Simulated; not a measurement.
# B2Co2Nd, PBE: a self-consistent calculation at fixed positions

Program: an electronic-structure code (development build), plane waves with its own PAW datasets. The cell matches entry 1510998 of the Crystallography Open Database, at 1.000 times its volume per atom.

## Input

Lengths are in Å, energies in eV and positions fractional. Keys for the starting density, mixing and convergence are left out.

```yaml
crystal:
  lattice:
    - [0.0, 3.680872, 0.0]
    - [3.680872, 0.0, 0.0]
    - [1.840436, 1.840436, -4.973827]
  atoms:
    - { symbol: B, position: [0.375, 0.375, 0.25] }
    - { symbol: B, position: [0.625, 0.625, 0.75] }
    - { symbol: Co, position: [0.75, 0.25, 0.5] }
    - { symbol: Co, position: [0.25, 0.75, 0.5] }
    - { symbol: Nd, position: [0.0, 0.0, 0.0] }
kpoints:
  mp_grid: { grid: [5, 5, 4], shift: [0.0, 0.0, 0.0] }
magnetization:
  spin_polarized: false
scf:
  occupations: { method: fermi_dirac }
  lower_state_search: "off"
hamiltonian:
  pseudopotentials: { kind: paw }
  xc: pbe
basis:
  ecutwfc: 420
```

## Result

- Free energy: -17895.0326 eV per cell, -3579.0065 eV per atom (its zero depends on the PAW datasets)
- Energy extrapolated to zero smearing: -17894.7457 eV per cell
- Valence electrons: 54
- k-points at the start of the run: 33
- Spin: not polarised

Electrons near each atom are the smooth valence density's integral over a sphere (radii in Å: B 1.15, Co 1.39, Nd 1.40). The spheres may overlap, only waves up to 11 Å⁻¹ are summed, and the values aren't ionic charges.

| Atom | Electrons |
|---|---|
| B 1 | 2.61 |
| B 2 | 2.61 |
| Co 3 | 16.91 |
| Co 4 | 16.91 |
| Nd 5 | 11.59 |

Long-wave Fourier components of the smooth valence density, as its integral over the cell times exp(-iG·r), in electrons:

| h k l | d, Å | Re | Im |
|---|---|---|---|
| 0 0 1 | 4.974 | -20.0 | 0.00 |
| 0 1 0 | 3.452 | 5.34 | 0.00 |
| 0 1 1 | 3.452 | 5.34 | 0.00 |
| 1 0 0 | 3.452 | 5.34 | 0.00 |
| 1 0 1 | 3.452 | 5.34 | 0.00 |
| 1 1 1 | 2.603 | -15.8 | 0.00 |
| 1 -1 0 | 2.603 | -15.8 | 0.00 |
| 0 0 2 | 2.487 | 25.4 | 0.00 |
| 0 1 2 | 2.464 | 6.11 | 0.00 |
| 0 1 -1 | 2.464 | 6.11 | 0.00 |
| 1 0 2 | 2.464 | 6.11 | 0.00 |
| 1 0 -1 | 2.464 | 6.11 | 0.00 |
| 1 1 0 | 2.306 | 25.6 | 0.00 |
| 1 1 2 | 2.306 | 25.6 | 0.00 |

This state isn't known to be the ground state.
